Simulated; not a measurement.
# SnAs, PBE: a self-consistent calculation at fixed positions

Program: an electronic-structure code (development build), plane waves with its own PAW datasets. The cell is a known structure type with other elements put in, then strained and with its atoms displaced. It was generated, and needn't be a real material.

## Input

Lengths are in Å, energies in eV and positions fractional. Keys for the starting density, mixing and convergence are left out.

```yaml
crystal:
  lattice:
    - [0.001178, 2.905944, 2.909466]
    - [2.922478, -0.007516, 2.91816]
    - [2.93535, 2.927509, -0.020388]
  atoms:
    - { symbol: Sn, position: [0.023603, 0.965128, 0.07029] }
    - { symbol: As, position: [0.217552, 0.244975, 0.273779] }
kpoints:
  mp_grid: { grid: [5, 5, 5], shift: [0.0, 0.5, 0.0] }
magnetization:
  spin_polarized: false
scf:
  occupations: { method: fermi_dirac }
  lower_state_search: "off"
hamiltonian:
  pseudopotentials: { kind: paw }
  xc: pbe
basis:
  ecutwfc: 420
```

## Result

- Free energy: -10878.8105 eV per cell, -5439.4053 eV per atom (its zero depends on the PAW datasets)
- Energy extrapolated to zero smearing: -10878.7866 eV per cell
- Valence electrons: 29
- k-points at the start of the run: 63
- Spin: not polarised

Electrons near each atom are the smooth valence density's integral over a sphere (radii in Å: Sn 1.40, As 1.40). The spheres may overlap, only waves up to 11 Å⁻¹ are summed, and the values aren't ionic charges.

| Atom | Electrons |
|---|---|
| Sn 1 | 12.54 |
| As 2 | 14.42 |

Long-wave Fourier components of the smooth valence density, as its integral over the cell times exp(-iG·r), in electrons:

| h k l | d, Å | Re | Im |
|---|---|---|---|
| 0 0 1 | 3.398 | 6.50 | -14.6 |
| 0 1 0 | 3.378 | 9.09 | -8.93 |
| 1 1 1 | 3.366 | 7.35 | 7.54 |
| 1 0 0 | 3.365 | 11.0 | -11.9 |
| 0 1 1 | 2.928 | -2.07 | -0.60 |
| 1 1 0 | 2.924 | -1.69 | -1.75 |
| 1 0 1 | 2.920 | -3.26 | -4.96 |
| 0 1 -1 | 2.077 | 11.6 | 4.72 |
| 1 0 -1 | 2.073 | 12.2 | 4.15 |
| 1 1 2 | 2.073 | 11.2 | -4.45 |
| 1 2 1 | 2.065 | 12.7 | 0.06 |
| 1 -1 0 | 2.063 | 12.3 | -0.70 |
| 2 1 1 | 2.056 | 11.8 | -0.59 |
| 0 1 2 | 1.771 | 5.05 | 3.32 |

This state isn't known to be the ground state.
